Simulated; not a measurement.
# SnLiMgPd, a composed functional: a self-consistent calculation at fixed positions

Program: an electronic-structure code (development build), plane waves with its own PAW datasets. The cell matches entry 7221473 of the Crystallography Open Database, at 1.037 times its volume per atom.

## Input

Lengths are in Å, energies in eV and positions fractional. Keys for the starting density, mixing and convergence are left out.

```yaml
crystal:
  lattice:
    - [0.0, 3.24873652, 3.24873652]
    - [3.24873652, 0.0, 3.24873652]
    - [3.24873652, 3.24873652, 0.0]
  atoms:
    - { symbol: Sn, position: [0.0, 0.0, 0.0] }
    - { symbol: Li, position: [0.75, 0.75, 0.75] }
    - { symbol: Mg, position: [0.5, 0.5, 0.5] }
    - { symbol: Pd, position: [0.25, 0.25, 0.25] }
kpoints:
  mp_grid: { grid: [5, 5, 5], shift: [0.0, 0.0, 0.0] }
magnetization:
  spin_polarized: false
scf:
  occupations: { method: fermi_dirac }
  lower_state_search: "off"
hamiltonian:
  pseudopotentials: { kind: paw }
  xc: { exchange: r2scan, correlation: pbesol }
basis:
  ecutwfc: 500
```

## Result

- Free energy: -15177.8841 eV per cell, -3794.4710 eV per atom (its zero depends on the PAW datasets)
- Energy extrapolated to zero smearing: -15177.8715 eV per cell
- Valence electrons: 45
- k-points at the start of the run: 10
- Spin: not polarised

Electrons near each atom are the smooth valence density's integral over a sphere (radii in Å: Sn 1.40, Li 1.40, Mg 1.40, Pd 1.40). The spheres may overlap, only waves up to 11 Å⁻¹ are summed, and the values aren't ionic charges.

| Atom | Electrons |
|---|---|
| Sn 1 | 12.35 |
| Li 2 | 2.80 |
| Mg 3 | 8.93 |
| Pd 4 | 17.41 |

Long-wave Fourier components of the smooth valence density, as its integral over the cell times exp(-iG·r), in electrons:

| h k l | d, Å | Re | Im |
|---|---|---|---|
| 0 0 1 | 3.751 | 1.93 | -11.5 |
| 0 1 0 | 3.751 | 1.93 | -11.5 |
| 1 0 0 | 3.751 | 1.93 | -11.5 |
| 1 1 1 | 3.751 | 1.93 | 11.5 |
| 0 1 1 | 3.249 | 1.70 | 0.00 |
| 1 0 1 | 3.249 | 1.70 | 0.00 |
| 1 1 0 | 3.249 | 1.70 | 0.00 |
| 0 1 -1 | 2.297 | 22.9 | 0.00 |
| 1 0 -1 | 2.297 | 22.9 | 0.00 |
| 1 1 2 | 2.297 | 22.9 | 0.00 |
| 1 2 1 | 2.297 | 22.9 | 0.00 |
| 1 -1 0 | 2.297 | 22.9 | 0.00 |
| 2 1 1 | 2.297 | 22.9 | 0.00 |
| 0 1 2 | 1.959 | -0.63 | 5.66 |

This state isn't known to be the ground state.
